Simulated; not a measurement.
# Eu2Pd6Si2, PBE: a self-consistent calculation at fixed positions

Program: an electronic-structure code (development build), plane waves with its own PAW datasets. The cell is disordered. It was generated, and needn't be a real material.

## Input

Lengths are in Å, energies in eV and positions fractional. Keys for the starting density, mixing and convergence are left out.

```yaml
crystal:
  lattice:
    - [6.731859, 0.196505, -0.648115]
    - [-0.483027, 5.083059, -0.878026]
    - [0.715982, 0.039819, 4.959036]
  atoms:
    - { symbol: Eu, position: [0.941137, 0.716331, 0.26307] }
    - { symbol: Eu, position: [0.58814, 0.981932, 0.638233] }
    - { symbol: Pd, position: [0.264549, 0.314883, 0.769822] }
    - { symbol: Pd, position: [0.709319, 0.205488, 0.168128] }
    - { symbol: Pd, position: [0.668904, 0.524067, 0.851699] }
    - { symbol: Pd, position: [0.937402, 0.291382, 0.555734] }
    - { symbol: Pd, position: [0.34955, 0.759752, 0.031685] }
    - { symbol: Pd, position: [0.432201, 0.487183, 0.375712] }
    - { symbol: Si, position: [0.053516, 0.174554, 0.104606] }
    - { symbol: Si, position: [0.070145, 0.76541, 0.764042] }
kpoints:
  mp_grid: { grid: [3, 4, 4], shift: [0.5, 0.5, 0.0] }
magnetization:
  spin_polarized: false
scf:
  occupations: { method: fermi_dirac }
  lower_state_search: "off"
hamiltonian:
  pseudopotentials: { kind: paw }
  xc: pbe
basis:
  ecutwfc: 420
```

## Result

- Free energy: -60630.2905 eV per cell, -6063.0291 eV per atom (its zero depends on the PAW datasets)
- Energy extrapolated to zero smearing: -60629.4876 eV per cell
- Valence electrons: 150
- k-points at the start of the run: 24
- Spin: not polarised

Electrons near each atom are the smooth valence density's integral over a sphere (radii in Å: Eu 1.40, Pd 1.40, Si 1.40). The spheres may overlap, only waves up to 11 Å⁻¹ are summed, and the values aren't ionic charges.

| Atom | Electrons |
|---|---|
| Eu 1 | 15.08 |
| Eu 2 | 14.95 |
| Pd 3 | 17.57 |
| Pd 4 | 17.64 |
| Pd 5 | 17.52 |
| Pd 6 | 17.68 |
| Pd 7 | 17.52 |
| Pd 8 | 17.38 |
| Si 9 | 3.76 |
| Si 10 | 3.52 |

Long-wave Fourier components of the smooth valence density, as its integral over the cell times exp(-iG·r), in electrons:

| h k l | d, Å | Re | Im |
|---|---|---|---|
| 1 0 0 | 6.753 | -16.0 | 10.9 |
| 0 1 0 | 5.098 | -23.3 | -12.2 |
| 0 0 1 | 4.931 | 0.78 | 3.34 |
| 1 -1 0 | 4.150 | -6.04 | 12.1 |
| 1 0 1 | 4.060 | -2.18 | -11.9 |
| 1 1 0 | 3.992 | 13.5 | -0.35 |
| 1 0 -1 | 3.909 | -17.2 | 2.08 |
| 0 1 -1 | 3.893 | -13.0 | 17.4 |
| 1 -1 1 | 3.468 | -14.1 | -2.83 |
| 2 0 0 | 3.376 | -2.18 | 11.5 |
| 1 1 -1 | 3.285 | -5.85 | 18.6 |
| 0 1 1 | 3.275 | 12.7 | 15.1 |
| 1 1 1 | 2.947 | 30.2 | -31.8 |
| 1 -1 -1 | 2.946 | 2.10 | -23.1 |

This state isn't known to be the ground state.
